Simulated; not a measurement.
# Y2Ge2Al2, r2SCAN: a self-consistent calculation at fixed positions

Program: an electronic-structure code (development build), plane waves with its own PAW datasets. The cell matches entry 9007848 of the Crystallography Open Database, at 1.040 times its volume per atom.

## Input

Lengths are in Å, energies in eV and positions fractional. Keys for the starting density, mixing and convergence are left out.

```yaml
crystal:
  lattice:
    - [4.103111, 0.0, 0.0]
    - [2.051555, -5.287931, 0.0]
    - [0.0, 0.0, -5.839619]
  atoms:
    - { symbol: "Y", position: [0.3099, 0.3802, 0.75] }
    - { symbol: "Y", position: [0.6901, 0.6198, 0.25] }
    - { symbol: Ge, position: [0.6058, 0.7884, 0.75] }
    - { symbol: Ge, position: [0.3942, 0.2116, 0.25] }
    - { symbol: Al, position: [0.0, 0.0, 0.0] }
    - { symbol: Al, position: [0.0, 0.0, 0.5] }
kpoints:
  mp_grid: { grid: [5, 4, 3], shift: [0.0, 0.0, 0.0] }
magnetization:
  spin_polarized: false
scf:
  occupations: { method: tetrahedron }
  lower_state_search: "off"
hamiltonian:
  pseudopotentials: { kind: paw }
  xc: r2scan
basis:
  ecutwfc: 500
```

## Result

- Free energy: -17410.3713 eV per cell, -2901.7285 eV per atom (its zero depends on the PAW datasets)
- Valence electrons: 56
- k-points at the start of the run: 22
- Spin: not polarised

Electrons near each atom are the smooth valence density's integral over a sphere (radii in Å: Y 1.40, Ge 1.40, Al 1.40). The spheres may overlap, only waves up to 11 Å⁻¹ are summed, and the values aren't ionic charges.

| Atom | Electrons |
|---|---|
| Y 1 | 8.85 |
| Y 2 | 8.85 |
| Ge 3 | 13.13 |
| Ge 4 | 13.13 |
| Al 5 | 2.04 |
| Al 6 | 2.04 |

Long-wave Fourier components of the smooth valence density, as its integral over the cell times exp(-iG·r), in electrons:

| h k l | d, Å | Re | Im |
|---|---|---|---|
| 0 1 0 | 5.288 | -2.71 | 0.00 |
| 0 1 1 | 3.920 | -12.2 | 0.00 |
| 0 1 -1 | 3.920 | 12.2 | 0.00 |
| 1 0 0 | 3.825 | -20.0 | 0.00 |
| 1 1 0 | 3.825 | -20.0 | 0.00 |
| 1 0 1 | 3.200 | -2.13 | 0.00 |
| 1 0 -1 | 3.200 | 2.13 | 0.00 |
| 1 1 1 | 3.200 | 2.13 | 0.00 |
| 1 1 -1 | 3.200 | -2.13 | 0.00 |
| 0 0 2 | 2.920 | -28.4 | 0.00 |
| 1 -1 0 | 2.674 | 16.0 | 0.00 |
| 1 2 0 | 2.674 | 16.0 | 0.00 |
| 0 2 0 | 2.644 | -15.0 | 0.00 |
| 0 1 2 | 2.556 | 2.29 | 0.00 |

This state isn't known to be the ground state.
